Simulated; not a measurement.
# C6H14, a composed functional: a self-consistent calculation at fixed positions

Program: an electronic-structure code (development build), plane waves with its own PAW datasets. The system is an isolated atom, molecule or cluster in a periodic box.

## Input

Lengths are in Å, energies in eV and positions fractional. Keys for the starting density, mixing and convergence are left out.

```yaml
crystal:
  lattice:
    - [16.044567, 0.0, 0.0]
    - [0.0, 15.695756, 0.0]
    - [0.0, 0.0, 16.59131]
  atoms:
    - { symbol: C, position: [0.505444991, 0.520022839, 0.546202575] }
    - { symbol: C, position: [0.513298453, 0.496997234, 0.454859325] }
    - { symbol: C, position: [0.517318272, 0.43954019, 0.590161058] }
    - { symbol: C, position: [0.608361016, 0.412027475, 0.594204874] }
    - { symbol: C, position: [0.409454333, 0.550736711, 0.556106331] }
    - { symbol: C, position: [0.513357473, 0.578284998, 0.405466182] }
    - { symbol: H, position: [0.537364315, 0.569342808, 0.558366109] }
    - { symbol: H, position: [0.458168461, 0.461149889, 0.433509377] }
    - { symbol: H, position: [0.56692179, 0.467868185, 0.448457909] }
    - { symbol: H, position: [0.495709847, 0.446249631, 0.649623662] }
    - { symbol: H, position: [0.482854121, 0.393263874, 0.564430465] }
    - { symbol: H, position: [0.619158697, 0.370367781, 0.645766786] }
    - { symbol: H, position: [0.63768407, 0.481283913, 0.610661091] }
    - { symbol: H, position: [0.626117776, 0.399553, 0.540787465] }
    - { symbol: H, position: [0.36231593, 0.517693268, 0.524566833] }
    - { symbol: H, position: [0.407271977, 0.618087864, 0.539415773] }
    - { symbol: H, position: [0.395348417, 0.553556584, 0.62154091] }
    - { symbol: H, position: [0.448001726, 0.606815002, 0.394043811] }
    - { symbol: H, position: [0.537583886, 0.572810576, 0.350376338] }
    - { symbol: H, position: [0.541860971, 0.629632219, 0.43338548] }
kpoints:
  mp_grid: { grid: [1, 1, 1], shift: [0.0, 0.0, 0.0] }
magnetization:
  spin_polarized: false
scf:
  occupations: { method: fermi_dirac }
  lower_state_search: "off"
hamiltonian:
  pseudopotentials: { kind: paw }
  xc: { exchange: r2scan, correlation: pbe }
basis:
  ecutwfc: 500
```

## Result

- Free energy: -1736.4942 eV per cell, -86.8247 eV per atom (its zero depends on the PAW datasets)
- Energy extrapolated to zero smearing: -1736.4942 eV per cell
- Valence electrons: 38
- k-points at the start of the run: 1
- Spin: not polarised

Electrons near each atom are the smooth valence density's integral over a sphere (radii in Å: C 1.06, H 0.66). The spheres may overlap, only waves up to 11 Å⁻¹ are summed, and the values aren't ionic charges.

| Atom | Electrons |
|---|---|
| C 1 | 4.80 |
| C 2 | 4.77 |
| C 3 | 4.92 |
| C 4 | 4.69 |
| C 5 | 4.57 |
| C 6 | 4.78 |
| H 7 | 1.10 |
| H 8 | 0.87 |
| H 9 | 1.05 |
| H 10 | 0.95 |
| H 11 | 1.01 |
| H 12 | 0.88 |
| H 13 | 0.76 |
| H 14 | 1.09 |
| H 15 | 0.93 |
| H 16 | 0.89 |
| H 17 | 0.87 |
| H 18 | 0.82 |
| H 19 | 1.02 |
| H 20 | 0.96 |

Long-wave Fourier components of the smooth valence density, as its integral over the cell times exp(-iG·r), in electrons:

| h k l | d, Å | Re | Im |
|---|---|---|---|
| 0 0 1 | 16.591 | -32.5 | 5.25 |
| 1 0 0 | 16.045 | -33.9 | 2.20 |
| 0 1 0 | 15.696 | -33.9 | 0.48 |
| 1 0 1 | 11.534 | 28.0 | -5.26 |
| 1 0 -1 | 11.534 | 30.1 | 2.37 |
| 0 1 1 | 11.402 | 33.1 | -5.34 |
| 0 1 -1 | 11.402 | 25.2 | 4.01 |
| 1 1 0 | 11.220 | 33.6 | -2.52 |
| 1 -1 0 | 11.220 | 27.1 | -0.77 |
| 1 1 1 | 9.294 | -31.6 | 7.22 |
| 1 1 -1 | 9.294 | -26.1 | -3.29 |
| 1 -1 1 | 9.294 | -19.1 | 1.73 |
| 1 -1 -1 | 9.294 | -27.6 | -1.51 |
| 0 0 2 | 8.296 | 19.0 | -8.29 |

This state isn't known to be the ground state.
